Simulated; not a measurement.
# Ru2Cs2Se6Zn2, revPBE: a self-consistent calculation at fixed positions

Program: an electronic-structure code (development build), plane waves with its own PAW datasets. The cell is a known structure type with other elements put in, at an estimated volume. It was generated, and needn't be a real material.

## Input

Lengths are in Å, energies in eV and positions fractional. Keys for the starting density, mixing and convergence are left out.

```yaml
crystal:
  lattice:
    - [3.978319, 0.0, 0.0]
    - [1.989159, -7.670187, 0.0]
    - [0.0, 0.0, -10.486708]
  atoms:
    - { symbol: Ru, position: [0.0, 0.0, 0.0] }
    - { symbol: Ru, position: [0.0, 0.0, 0.5] }
    - { symbol: Cs, position: [0.7413, 0.5174, 0.75] }
    - { symbol: Cs, position: [0.2587, 0.4826, 0.25] }
    - { symbol: Se, position: [0.38229, 0.23542, 0.94409] }
    - { symbol: Se, position: [0.61771, 0.76458, 0.44409] }
    - { symbol: Se, position: [0.61771, 0.76458, 0.05591] }
    - { symbol: Se, position: [0.38229, 0.23542, 0.55591] }
    - { symbol: Se, position: [0.05456, 0.89088, 0.75] }
    - { symbol: Se, position: [0.94544, 0.10912, 0.25] }
    - { symbol: Zn, position: [0.45985, 0.0803, 0.75] }
    - { symbol: Zn, position: [0.54015, 0.9197, 0.25] }
kpoints:
  mp_grid: { grid: [5, 3, 2], shift: [0.5, 0.0, 0.0] }
magnetization:
  spin_polarized: false
scf:
  occupations: { method: fermi_dirac, width: 0.0446 }
  lower_state_search: "off"
hamiltonian:
  pseudopotentials: { kind: paw }
  xc: revpbe
basis:
  ecutwfc: 420
```

## Result

- Free energy: -62613.8402 eV per cell, -5217.8200 eV per atom (its zero depends on the PAW datasets)
- Energy extrapolated to zero smearing: -62613.7823 eV per cell
- Valence electrons: 170
- k-points at the start of the run: 16
- Spin: not polarised

Electrons near each atom are the smooth valence density's integral over a sphere (radii in Å: Ru 1.40, Cs 1.40, Se 1.40, Zn 1.40). The spheres may overlap, only waves up to 11 Å⁻¹ are summed, and the values aren't ionic charges.

| Atom | Electrons |
|---|---|
| Ru 1 | 14.69 |
| Ru 2 | 14.69 |
| Cs 3 | 6.74 |
| Cs 4 | 6.74 |
| Se 5 | 14.98 |
| Se 6 | 14.98 |
| Se 7 | 14.98 |
| Se 8 | 14.98 |
| Se 9 | 15.05 |
| Se 10 | 15.05 |
| Zn 11 | 11.47 |
| Zn 12 | 11.47 |

Long-wave Fourier components of the smooth valence density, as its integral over the cell times exp(-iG·r), in electrons:

| h k l | d, Å | Re | Im |
|---|---|---|---|
| 0 1 0 | 7.670 | 63.0 | 0.00 |
| 0 1 1 | 6.191 | 10.5 | 0.00 |
| 0 1 -1 | 6.191 | -10.5 | 0.00 |
| 0 0 2 | 5.243 | 8.60 | 0.00 |
| 0 1 2 | 4.329 | 0.87 | 0.00 |
| 0 1 -2 | 4.329 | 0.87 | 0.00 |
| 1 0 0 | 3.851 | -9.10 | 0.00 |
| 1 1 0 | 3.851 | -9.10 | 0.00 |
| 0 2 0 | 3.835 | -2.61 | 0.00 |
| 1 0 1 | 3.615 | 15.8 | 0.00 |
| 1 0 -1 | 3.615 | -15.8 | 0.00 |
| 1 1 1 | 3.615 | -15.8 | 0.00 |
| 1 1 -1 | 3.615 | 15.8 | 0.00 |
| 0 2 1 | 3.602 | -3.37 | 0.00 |

This state isn't known to be the ground state.
